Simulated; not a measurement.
# Cu4Te6Hf2, PBE: a self-consistent calculation at fixed positions

Program: an electronic-structure code (development build), plane waves with its own PAW datasets. The cell is strained, with displaced atoms. It was generated, and needn't be a real material.

## Input

Lengths are in Å, energies in eV and positions fractional. Keys for the starting density, mixing and convergence are left out.

```yaml
crystal:
  lattice:
    - [-0.055508, 3.768784, 0.053078]
    - [10.504597, -2.0226, -0.296603]
    - [1.12508, -0.106056, -7.090147]
  atoms:
    - { symbol: Cu, position: [0.001692, 0.90815, 0.167098] }
    - { symbol: Cu, position: [0.990353, 0.099368, 0.866564] }
    - { symbol: Te, position: [0.447559, 0.858508, 0.34037] }
    - { symbol: Te, position: [0.600862, 0.18389, 0.64384] }
    - { symbol: Te, position: [0.188825, 0.496711, 0.775313] }
    - { symbol: Te, position: [0.736871, 0.503987, 0.206637] }
    - { symbol: Cu, position: [0.257973, 0.585996, 0.41782] }
    - { symbol: Cu, position: [0.727874, 0.407759, 0.576337] }
    - { symbol: Te, position: [0.921754, 0.851933, 0.803039] }
    - { symbol: Te, position: [0.046394, 0.165888, 0.170782] }
    - { symbol: Hf, position: [0.296894, 0.679941, 0.075112] }
    - { symbol: Hf, position: [0.640044, 0.308369, 0.934617] }
kpoints:
  mp_grid: { grid: [5, 2, 3], shift: [0.5, 0.5, 0.5] }
magnetization:
  spin_polarized: false
scf:
  occupations: { method: fermi_dirac, width: 0.032 }
  lower_state_search: "off"
hamiltonian:
  pseudopotentials: { kind: paw }
  xc: pbe
basis:
  ecutwfc: 420
```

## Result

- Free energy: -99824.6186 eV per cell, -8318.7182 eV per atom (its zero depends on the PAW datasets)
- Energy extrapolated to zero smearing: -99824.6140 eV per cell
- Valence electrons: 224
- k-points at the start of the run: 15
- Spin: not polarised

Electrons near each atom are the smooth valence density's integral over a sphere (radii in Å: Cu 1.40, Te 1.40, Hf 1.40). The spheres may overlap, only waves up to 11 Å⁻¹ are summed, and the values aren't ionic charges.

| Atom | Electrons |
|---|---|
| Cu 1 | 19.10 |
| Cu 2 | 18.90 |
| Te 3 | 14.43 |
| Te 4 | 14.41 |
| Te 5 | 14.39 |
| Te 6 | 14.42 |
| Cu 7 | 18.73 |
| Cu 8 | 19.01 |
| Te 9 | 14.08 |
| Te 10 | 14.31 |
| Hf 11 | 24.07 |
| Hf 12 | 24.20 |

Long-wave Fourier components of the smooth valence density, as its integral over the cell times exp(-iG·r), in electrons:

| h k l | d, Å | Re | Im |
|---|---|---|---|
| 0 1 0 | 10.303 | -18.2 | -5.01 |
| 0 0 1 | 7.057 | 33.5 | -3.60 |
| 0 1 1 | 6.388 | 60.9 | -4.59 |
| 0 1 -1 | 5.384 | -22.0 | -0.61 |
| 0 2 0 | 5.152 | 0.93 | 1.95 |
| 0 2 1 | 4.575 | -31.7 | -12.5 |
| 0 2 -1 | 3.842 | -17.2 | -2.36 |
| 1 -1 0 | 3.720 | -16.7 | -0.53 |
| 1 0 0 | 3.690 | 14.6 | 2.76 |
| 0 1 2 | 3.541 | -24.3 | -3.47 |
| 0 0 2 | 3.529 | -9.01 | -4.06 |
| 0 3 0 | 3.434 | -29.2 | 16.4 |
| 1 -1 -1 | 3.374 | 11.9 | 1.21 |
| 0 3 1 | 3.336 | 54.5 | -4.07 |

This state isn't known to be the ground state.
